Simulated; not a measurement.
# Cr2F10Ca2, r2SCAN: a self-consistent calculation at fixed positions

Program: an electronic-structure code (development build), plane waves with its own PAW datasets. The cell is a slab in vacuum. It was generated, and needn't be a real material.

## Input

Lengths are in Å, energies in eV and positions fractional. Keys for the starting density, mixing and convergence are left out.

```yaml
crystal:
  lattice:
    - [7.312132, 0.0, 0.0]
    - [1.802202, 5.219588, 0.0]
    - [0.0, 0.0, 17.118305]
  atoms:
    - { symbol: Cr, position: [0.179356, 0.199244, 0.238256] }
    - { symbol: Cr, position: [0.679514, 0.225771, 0.251283] }
    - { symbol: F, position: [0.270721, 0.932282, 0.186962] }
    - { symbol: F, position: [0.42856, 0.225444, 0.028885] }
    - { symbol: F, position: [0.905497, 0.268109, 0.019884] }
    - { symbol: F, position: [0.75726, 0.92981, 0.168311] }
    - { symbol: Ca, position: [0.822172, 0.621038, 0.090575] }
    - { symbol: Ca, position: [0.339818, 0.572818, 0.113294] }
    - { symbol: F, position: [0.080437, 0.742122, 0.05304] }
    - { symbol: F, position: [0.500302, 0.715888, 0.052072] }
    - { symbol: F, position: [0.089998, 0.415586, 0.161322] }
    - { symbol: F, position: [0.662577, 0.459126, 0.169273] }
    - { symbol: F, position: [0.941857, 0.17554, 0.26631] }
    - { symbol: F, position: [0.413952, 0.286488, 0.233204] }
kpoints:
  mp_grid: { grid: [3, 4, 1], shift: [0.5, 0.5, 0.0] }
magnetization:
  spin_polarized: false
scf:
  occupations: { method: fermi_dirac }
  lower_state_search: "off"
hamiltonian:
  pseudopotentials: { kind: paw }
  xc: r2scan
basis:
  ecutwfc: 500
```

## Result

- Free energy: -18508.4618 eV per cell, -1322.0330 eV per atom (its zero depends on the PAW datasets)
- Energy extrapolated to zero smearing: -18508.1059 eV per cell
- Valence electrons: 118
- k-points at the start of the run: 6
- Spin: not polarised

Electrons near each atom are the smooth valence density's integral over a sphere (radii in Å: Cr 1.40, F 0.96, Ca 1.40). The spheres may overlap, only waves up to 11 Å⁻¹ are summed, and the values aren't ionic charges.

| Atom | Electrons |
|---|---|
| Cr 1 | 14.95 |
| Cr 2 | 13.69 |
| F 3 | 6.81 |
| F 4 | 6.52 |
| F 5 | 6.56 |
| F 6 | 6.70 |
| Ca 7 | 8.67 |
| Ca 8 | 8.92 |
| F 9 | 6.70 |
| F 10 | 6.74 |
| F 11 | 6.79 |
| F 12 | 6.76 |
| F 13 | 6.79 |
| F 14 | 6.79 |

Long-wave Fourier components of the smooth valence density, as its integral over the cell times exp(-iG·r), in electrons:

| h k l | d, Å | Re | Im |
|---|---|---|---|
| 0 0 1 | 17.118 | 57.1 | -83.6 |
| 0 0 2 | 8.559 | -24.7 | -54.2 |
| 1 0 0 | 6.912 | -0.01 | -0.83 |
| 1 0 1 | 6.409 | -2.21 | -1.32 |
| 1 0 -1 | 6.409 | -0.34 | -1.02 |
| 0 0 3 | 5.706 | -14.7 | 6.78 |
| 1 0 2 | 5.377 | -3.21 | 2.99 |
| 1 0 -2 | 5.377 | 1.66 | -1.33 |
| 0 1 0 | 5.220 | -7.11 | -25.6 |
| 1 1 0 | 5.029 | 4.70 | -3.73 |
| 0 1 1 | 4.993 | -38.6 | 6.22 |
| 0 1 -1 | 4.993 | 14.3 | 4.77 |
| 1 1 1 | 4.825 | -3.16 | -4.91 |
| 1 1 -1 | 4.825 | 1.93 | 2.44 |

This state isn't known to be the ground state.
